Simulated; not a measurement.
# As6Ta2O2, r2SCAN: a self-consistent calculation at fixed positions

Program: an electronic-structure code (development build), plane waves with its own PAW datasets. The cell is a known structure type with other elements put in, at an estimated volume, with no exact symmetry. It was generated, and needn't be a real material.

## Input

Lengths are in Å, energies in eV and positions fractional. Keys for the starting density, mixing and convergence are left out.

```yaml
crystal:
  lattice:
    - [3.10899817, 5.37066177, -0.01521513]
    - [-3.03849204, 5.32995539, -0.02195473]
    - [0.00599895, -0.01909722, 5.46856281]
  atoms:
    - { symbol: As, position: [0.151881, 0.155265, 0.272871] }
    - { symbol: As, position: [0.801497, 0.334356, 0.740095] }
    - { symbol: As, position: [0.63888, 0.178784, 0.268778] }
    - { symbol: As, position: [0.841932, 0.814374, 0.750514] }
    - { symbol: As, position: [0.175909, 0.68169, 0.224523] }
    - { symbol: As, position: [0.329637, 0.831377, 0.75089] }
    - { symbol: Ta, position: [0.65837, 0.666671, 0.24473] }
    - { symbol: Ta, position: [0.363255, 0.301195, 0.752954] }
    - { symbol: O, position: [0.003579, 0.011659, 0.980353] }
    - { symbol: O, position: [0.991747, 0.006518, 0.495107] }
kpoints:
  mp_grid: { grid: [4, 4, 4], shift: [0.0, 0.0, 0.0] }
magnetization:
  spin_polarized: false
scf:
  occupations: { method: cold, width: 0.0319 }
  lower_state_search: "off"
hamiltonian:
  pseudopotentials: { kind: paw }
  xc: r2scan
basis:
  ecutwfc: 500
```

## Result

- Free energy: -50202.5923 eV per cell, -5020.2592 eV per atom (its zero depends on the PAW datasets)
- Energy extrapolated to zero smearing: -50202.5923 eV per cell
- Valence electrons: 128
- k-points at the start of the run: 36
- Spin: not polarised

Electrons near each atom are the smooth valence density's integral over a sphere (radii in Å: As 1.40, Ta 1.40, O 0.95). The spheres may overlap, only waves up to 11 Å⁻¹ are summed, and the values aren't ionic charges.

| Atom | Electrons |
|---|---|
| As 1 | 13.93 |
| As 2 | 13.91 |
| As 3 | 13.86 |
| As 4 | 13.82 |
| As 5 | 13.85 |
| As 6 | 13.88 |
| Ta 7 | 10.68 |
| Ta 8 | 10.70 |
| O 9 | 5.64 |
| O 10 | 5.66 |

Long-wave Fourier components of the smooth valence density, as its integral over the cell times exp(-iG·r), in electrons:

| h k l | d, Å | Re | Im |
|---|---|---|---|
| 0 0 1 | 5.468 | -1.53 | 0.87 |
| 1 0 0 | 5.361 | 8.52 | 0.60 |
| 1 1 0 | 5.350 | 18.0 | -0.92 |
| 0 1 0 | 5.300 | 14.8 | -0.08 |
| 1 1 -1 | 3.838 | -2.62 | 2.20 |
| 1 0 -1 | 3.831 | 8.23 | -1.89 |
| 1 0 1 | 3.825 | -7.75 | -2.60 |
| 0 1 -1 | 3.816 | 3.07 | 5.14 |
| 1 1 1 | 3.811 | 3.63 | 1.00 |
| 0 1 1 | 3.796 | -7.22 | 4.61 |
| 2 1 0 | 3.103 | 1.19 | -5.01 |
| 1 -1 0 | 3.074 | 1.46 | -8.22 |
| 1 2 0 | 3.067 | 2.36 | -2.03 |
| 0 0 2 | 2.734 | -58.1 | 1.97 |

This state isn't known to be the ground state.
